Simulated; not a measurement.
# Li4O6Pd2, r2SCAN: a self-consistent calculation at fixed positions

Program: an electronic-structure code (development build), plane waves with its own PAW datasets. The cell is a known structure type with other elements put in, then strained and with its atoms displaced. It was generated, and needn't be a real material.

## Input

Lengths are in Å, energies in eV and positions fractional. Keys for the starting density, mixing and convergence are left out.

```yaml
crystal:
  lattice:
    - [2.572106, 4.425881, -0.02885]
    - [2.532732, -4.402298, -0.011115]
    - [1.992322, 0.018857, -4.824262]
  atoms:
    - { symbol: Li, position: [0.748679, 0.262295, 0.737708] }
    - { symbol: Li, position: [0.266879, 0.725286, 0.249088] }
    - { symbol: O, position: [0.505609, 0.018492, 0.503342] }
    - { symbol: O, position: [0.014096, 0.497419, 0.986055] }
    - { symbol: Pd, position: [0.067791, 0.914819, 0.748628] }
    - { symbol: Pd, position: [0.894066, 0.080217, 0.254278] }
    - { symbol: O, position: [0.839076, 0.680106, 0.54303] }
    - { symbol: O, position: [0.347125, 0.176323, 0.978432] }
    - { symbol: O, position: [0.18977, 0.338225, 0.46299] }
    - { symbol: O, position: [0.65438, 0.842483, 0.046261] }
    - { symbol: Li, position: [0.396082, 0.581506, 0.742085] }
    - { symbol: Li, position: [0.56504, 0.422041, 0.262406] }
kpoints:
  mp_grid: { grid: [4, 4, 4], shift: [0.0, 0.0, 0.5] }
magnetization:
  spin_polarized: false
scf:
  occupations: { method: fermi_dirac, width: 0.0757 }
  lower_state_search: "off"
hamiltonian:
  pseudopotentials: { kind: paw }
  xc: r2scan
basis:
  ecutwfc: 500
```

## Result

- Free energy: -18202.8487 eV per cell, -1516.9041 eV per atom (its zero depends on the PAW datasets)
- Energy extrapolated to zero smearing: -18202.8437 eV per cell
- Valence electrons: 84
- k-points at the start of the run: 32
- Spin: not polarised

Electrons near each atom are the smooth valence density's integral over a sphere (radii in Å: Li 1.40, O 0.95, Pd 1.40). The spheres may overlap, only waves up to 11 Å⁻¹ are summed, and the values aren't ionic charges.

| Atom | Electrons |
|---|---|
| Li 1 | 3.62 |
| Li 2 | 3.94 |
| O 3 | 5.69 |
| O 4 | 5.67 |
| Pd 5 | 17.59 |
| Pd 6 | 17.67 |
| O 7 | 5.68 |
| O 8 | 5.57 |
| O 9 | 5.67 |
| O 10 | 5.67 |
| Li 11 | 3.68 |
| Li 12 | 3.90 |

Long-wave Fourier components of the smooth valence density, as its integral over the cell times exp(-iG·r), in electrons:

| h k l | d, Å | Re | Im |
|---|---|---|---|
| 0 0 1 | 4.809 | -0.91 | -0.02 |
| 1 -1 0 | 4.414 | 11.5 | 2.30 |
| 1 0 0 | 4.162 | 18.2 | 1.63 |
| 0 1 0 | 4.139 | 19.8 | -0.38 |
| 1 0 1 | 3.881 | 11.2 | 2.51 |
| 0 1 1 | 3.851 | -12.2 | -0.65 |
| 1 -1 1 | 3.258 | 20.6 | 1.89 |
| 1 -1 -1 | 3.245 | -23.4 | -0.12 |
| 1 0 -1 | 2.716 | -8.69 | -3.13 |
| 0 1 -1 | 2.713 | 8.32 | 0.85 |
| 1 1 1 | 2.538 | -0.25 | -0.95 |
| 2 -1 0 | 2.502 | 0.07 | -0.67 |
| 1 0 2 | 2.488 | -8.63 | -1.38 |
| 1 -2 0 | 2.487 | 0.57 | -0.75 |

This state isn't known to be the ground state.
